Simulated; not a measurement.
# Na2Sb2O4, BLYP: a self-consistent calculation at fixed positions

Program: an electronic-structure code (development build), plane waves with its own PAW datasets. The cell is a known structure type with other elements put in, then strained and with its atoms displaced. It was generated, and needn't be a real material. It carries a charge of +1 e.

## Input

Lengths are in Å, energies in eV and positions fractional. Keys for the starting density, mixing and convergence are left out.

```yaml
crystal:
  lattice:
    - [3.530865, 4.254328, 0.019668]
    - [3.729184, -4.418754, -0.023566]
    - [2.642688, -0.080745, -4.236866]
  atoms:
    - { symbol: Na, position: [0.643976, 0.353459, 0.744348] }
    - { symbol: Na, position: [0.318427, 0.634068, 0.28935] }
    - { symbol: Sb, position: [0.108674, 0.940287, 0.759603] }
    - { symbol: Sb, position: [0.875908, 0.066158, 0.261064] }
    - { symbol: O, position: [0.783623, 0.878222, 0.708901] }
    - { symbol: O, position: [0.138624, 0.205785, 0.819429] }
    - { symbol: O, position: [0.204683, 0.133976, 0.279578] }
    - { symbol: O, position: [0.897761, 0.813259, 0.195996] }
kpoints:
  mp_grid: { grid: [4, 4, 4], shift: [0.5, 0.5, 0.5] }
magnetization:
  spin_polarized: false
scf:
  occupations: { method: cold, width: 0.0705 }
  lower_state_search: "off"
hamiltonian:
  pseudopotentials: { kind: paw }
  xc: blyp
total_charge: 1
basis:
  ecutwfc: 420
```

## Result

- Free energy: -18259.5539 eV per cell, -2282.4442 eV per atom (its zero depends on the PAW datasets)
- Energy extrapolated to zero smearing: -18259.5540 eV per cell
- Valence electrons: 71
- k-points at the start of the run: 32
- Spin: not polarised

Electrons near each atom are the smooth valence density's integral over a sphere (radii in Å: Na 1.40, Sb 1.40, O 0.95). The spheres may overlap, only waves up to 11 Å⁻¹ are summed, and the values aren't ionic charges.

| Atom | Electrons |
|---|---|
| Na 1 | 8.13 |
| Na 2 | 8.12 |
| Sb 3 | 14.65 |
| Sb 4 | 14.95 |
| O 5 | 5.82 |
| O 6 | 6.04 |
| O 7 | 5.80 |
| O 8 | 6.13 |

Long-wave Fourier components of the smooth valence density, as the integral over the cell of the density times exp(-iG·r), in electrons:

| h k l | d, Å | Re | Im |
|---|---|---|---|
| 0 1 0 | 5.099 | 23.4 | -1.38 |
| 1 0 0 | 4.941 | 20.0 | -0.96 |
| 0 1 1 | 4.341 | 5.44 | -1.27 |
| 1 -1 0 | 4.333 | 23.2 | 0.42 |
| 0 0 1 | 4.235 | -0.46 | -0.07 |
| 1 0 1 | 4.202 | 2.02 | -2.69 |
| 1 1 1 | 3.533 | 6.09 | -2.00 |
| 1 1 0 | 3.078 | 21.5 | 3.27 |
| 1 -1 -1 | 3.044 | -17.9 | -4.26 |
| 1 -1 1 | 3.014 | 22.0 | -0.87 |
| 0 2 1 | 2.803 | -30.2 | 1.52 |
| 0 1 -1 | 2.718 | -3.88 | -1.21 |
| 1 0 -1 | 2.704 | 4.78 | 1.62 |
| 2 0 1 | 2.678 | 33.3 | -0.30 |

This state isn't known to be the ground state.
